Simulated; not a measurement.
# Lu2Cl2O4H4, PBE: a self-consistent calculation at fixed positions

Program: an electronic-structure code (development build), plane waves with its own PAW datasets. The cell matches entry 4315699 of the Crystallography Open Database, at 1.011 times its volume per atom.

## Input

Lengths are in Å, energies in eV and positions fractional. Keys for the starting density, mixing and convergence are left out.

```yaml
crystal:
  lattice:
    - [6.206743, 0.0, 0.0]
    - [0.0, 3.526278, 0.0]
    - [-1.692579, 0.0, 6.354035]
  atoms:
    - { symbol: Lu, position: [0.27931, 0.25, 0.10637] }
    - { symbol: Lu, position: [0.72069, 0.75, 0.89363] }
    - { symbol: Cl, position: [0.2271, 0.75, 0.4222] }
    - { symbol: Cl, position: [0.7729, 0.25, 0.5778] }
    - { symbol: O, position: [0.1052, 0.75, 0.906] }
    - { symbol: O, position: [0.8948, 0.25, 0.094] }
    - { symbol: H, position: [0.131, 0.75, 0.7645] }
    - { symbol: H, position: [0.869, 0.25, 0.2355] }
    - { symbol: O, position: [0.5412, 0.75, 0.1582] }
    - { symbol: O, position: [0.4588, 0.25, 0.8418] }
    - { symbol: H, position: [0.6442, 0.75, 0.2996] }
    - { symbol: H, position: [0.3558, 0.25, 0.7004] }
kpoints:
  mp_grid: { grid: [3, 5, 3], shift: [0.0, 0.5, 0.5] }
magnetization:
  spin_polarized: false
scf:
  occupations: { method: fermi_dirac }
  lower_state_search: "off"
hamiltonian:
  pseudopotentials: { kind: paw }
  xc: pbe
basis:
  ecutwfc: 420
```

## Result

- Free energy: -33971.6067 eV per cell, -2830.9672 eV per atom (its zero depends on the PAW datasets)
- Energy extrapolated to zero smearing: -33971.6067 eV per cell
- Valence electrons: 92
- k-points at the start of the run: 15
- Spin: not polarised

Electrons near each atom are the smooth valence density's integral over a sphere (radii in Å: Lu 1.40, Cl 1.28, O 0.95, H 0.66). The spheres may overlap, only waves up to 11 Å⁻¹ are summed, and the values aren't ionic charges.

| Atom | Electrons |
|---|---|
| Lu 1 | 22.89 |
| Lu 2 | 22.89 |
| Cl 3 | 6.26 |
| Cl 4 | 6.26 |
| O 5 | 5.89 |
| O 6 | 5.89 |
| H 7 | 1.01 |
| H 8 | 1.01 |
| O 9 | 5.88 |
| O 10 | 5.88 |
| H 11 | 1.01 |
| H 12 | 1.01 |

Long-wave Fourier components of the smooth valence density, as its integral over the cell times exp(-iG·r), in electrons:

| h k l | d, Å | Re | Im |
|---|---|---|---|
| 0 0 1 | 6.354 | 39.8 | 0.00 |
| 1 0 0 | 5.998 | -8.30 | 0.00 |
| 1 0 -1 | 5.060 | 17.0 | 0.00 |
| 1 0 1 | 3.890 | -25.7 | 0.00 |
| 0 0 2 | 3.177 | 10.4 | 0.00 |
| 1 0 -2 | 3.164 | 25.7 | 0.00 |
| 0 1 1 | 3.083 | -15.5 | 0.00 |
| 0 1 -1 | 3.083 | 15.5 | 0.00 |
| 1 1 0 | 3.040 | -23.6 | 0.00 |
| 1 -1 0 | 3.040 | 23.6 | 0.00 |
| 2 0 -1 | 3.030 | -20.9 | 0.00 |
| 2 0 0 | 2.999 | -29.0 | 0.00 |
| 1 1 -1 | 2.893 | -20.1 | 0.00 |
| 1 -1 -1 | 2.893 | 20.1 | 0.00 |

This state isn't known to be the ground state.
